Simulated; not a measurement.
# SiCu3, a composed functional: a self-consistent calculation at fixed positions

Program: an electronic-structure code (development build), plane waves with its own PAW datasets. The cell is a known structure type with other elements put in, at an estimated volume. It was generated, and needn't be a real material.

## Input

Lengths are in Å, energies in eV and positions fractional. Keys for the starting density, mixing and convergence are left out.

```yaml
crystal:
  lattice:
    - [3.951643, 0.0, 0.0]
    - [0.0, 3.951643, 0.0]
    - [0.0, 0.0, 3.951643]
  atoms:
    - { symbol: Si, position: [0.0, 0.0, 0.0] }
    - { symbol: Cu, position: [0.0, 0.5, 0.5], spin: 1.0 }
    - { symbol: Cu, position: [0.5, 0.0, 0.5], spin: -1.0 }
    - { symbol: Cu, position: [0.5, 0.5, 0.0], spin: 1.0 }
kpoints:
  mp_grid: { grid: [3, 3, 3], shift: [0, 0, 0] }
magnetization:
  spin_polarized: true
scf:
  occupations: { method: cold, width: 0.0285 }
hamiltonian:
  pseudopotentials: { kind: paw }
  xc: { preset: r2scan0, exx: 0.174 }
basis:
  ecutwfc: 500
```

## Result

The hybrid ran on the mesh above. Its free energy and density were then corrected to a 5×5×5 mesh, by adding the change that an r2SCAN run showed between the two meshes.

- Free energy: -20526.7407 eV per cell, -5131.6852 eV per atom (its zero depends on the PAW datasets)
- Valence electrons: 61
- Spin: collinear
- Total spin moment of the cell: about 0.2 μB

Electrons near each atom are the smooth valence density's integral over a sphere (radii in Å: Si 1.40, Cu 1.40). The spheres may overlap, only waves up to 11 Å⁻¹ are summed, and the values aren't ionic charges. The spin moments are the program's own, from other spheres that don't overlap.

| Atom | Electrons | Spin moment, μB |
|---|---|---|
| Si 1 | 2.92 | 0.18 |
| Cu 2 | 18.29 | 0.11 |
| Cu 3 | 18.28 | 0.10 |
| Cu 4 | 18.29 | 0.11 |

Long-wave Fourier components of the smooth valence density, as the integral over the cell of the density times exp(-iG·r), in electrons:

| h k l | d, Å | Re | Im |
|---|---|---|---|
| 0 0 1 | 3.952 | -14.3 | 0.00 |
| 0 1 0 | 3.952 | -14.4 | 0.00 |
| 1 0 0 | 3.952 | -14.3 | 0.00 |
| 0 1 1 | 2.794 | -13.3 | 0.00 |
| 0 1 -1 | 2.794 | -13.3 | 0.00 |
| 1 0 1 | 2.794 | -13.3 | 0.00 |
| 1 0 -1 | 2.794 | -13.3 | 0.00 |
| 1 1 0 | 2.794 | -13.4 | 0.00 |
| 1 -1 0 | 2.794 | -13.3 | 0.00 |
| 1 1 1 | 2.281 | 37.9 | 0.00 |
| 1 1 -1 | 2.281 | 37.9 | 0.00 |
| 1 -1 1 | 2.281 | 37.9 | 0.00 |
| 1 -1 -1 | 2.281 | 37.9 | 0.00 |
| 0 0 2 | 1.976 | 34.0 | 0.00 |

This state isn't known to be the ground state. The atoms' spin moments are those before the correction to the finer mesh.
